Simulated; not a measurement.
# SnPtIr, a composed functional: a self-consistent calculation at fixed positions

Program: an electronic-structure code (development build), plane waves with its own PAW datasets. The cell is a known structure type with other elements put in, then strained and with its atoms displaced. It was generated, and needn't be a real material.

## Input

Lengths are in Å, energies in eV and positions fractional. Keys for the starting density, mixing and convergence are left out.

```yaml
crystal:
  lattice:
    - [-0.052632, 3.158619, 3.128658]
    - [3.077503, -0.066984, 3.14301]
    - [3.054899, 3.150366, -0.044379]
  atoms:
    - { symbol: Sn, position: [0.999598, 0.017653, 0.930365] }
    - { symbol: Pt, position: [0.484178, 0.498413, 0.501407] }
    - { symbol: Ir, position: [0.282929, 0.261399, 0.25153] }
kpoints:
  mp_grid: { grid: [5, 5, 5], shift: [0.5, 0.5, 0.5] }
magnetization:
  spin_polarized: false
scf:
  occupations: { method: fermi_dirac, width: 0.1322 }
  lower_state_search: "off"
hamiltonian:
  pseudopotentials: { kind: paw }
  xc: { exchange: r2scan, correlation: pbe }
basis:
  ecutwfc: 500
```

## Result

- Free energy: -30519.3911 eV per cell, -10173.1304 eV per atom (its zero depends on the PAW datasets)
- Energy extrapolated to zero smearing: -30519.3277 eV per cell
- Valence electrons: 49
- k-points at the start of the run: 63
- Spin: not polarised

Electrons near each atom are the smooth valence density's integral over a sphere (radii in Å: Sn 1.40, Pt 1.40, Ir 1.40). The spheres may overlap, only waves up to 11 Å⁻¹ are summed, and the values aren't ionic charges.

| Atom | Electrons |
|---|---|
| Sn 1 | 12.31 |
| Pt 2 | 16.98 |
| Ir 3 | 16.13 |

Long-wave Fourier components of the smooth valence density, as its integral over the cell times exp(-iG·r), in electrons:

| h k l | d, Å | Re | Im |
|---|---|---|---|
| 0 1 0 | 3.671 | -4.18 | -12.9 |
| 1 0 0 | 3.651 | -5.64 | -12.7 |
| 0 0 1 | 3.636 | -4.31 | -7.62 |
| 1 1 1 | 3.569 | -0.34 | 12.8 |
| 1 0 1 | 3.187 | 8.81 | 6.97 |
| 1 1 0 | 3.158 | 9.64 | 3.24 |
| 0 1 1 | 3.092 | 8.80 | 3.52 |
| 0 1 -1 | 2.264 | 20.0 | -3.44 |
| 1 -1 0 | 2.246 | 20.5 | 0.44 |
| 2 1 1 | 2.222 | 19.1 | 0.23 |
| 1 0 -1 | 2.220 | 19.5 | -3.00 |
| 1 2 1 | 2.198 | 19.6 | -0.25 |
| 1 1 2 | 2.193 | 18.1 | 2.79 |
| 1 -1 1 | 1.936 | -2.62 | -3.08 |

This state isn't known to be the ground state.
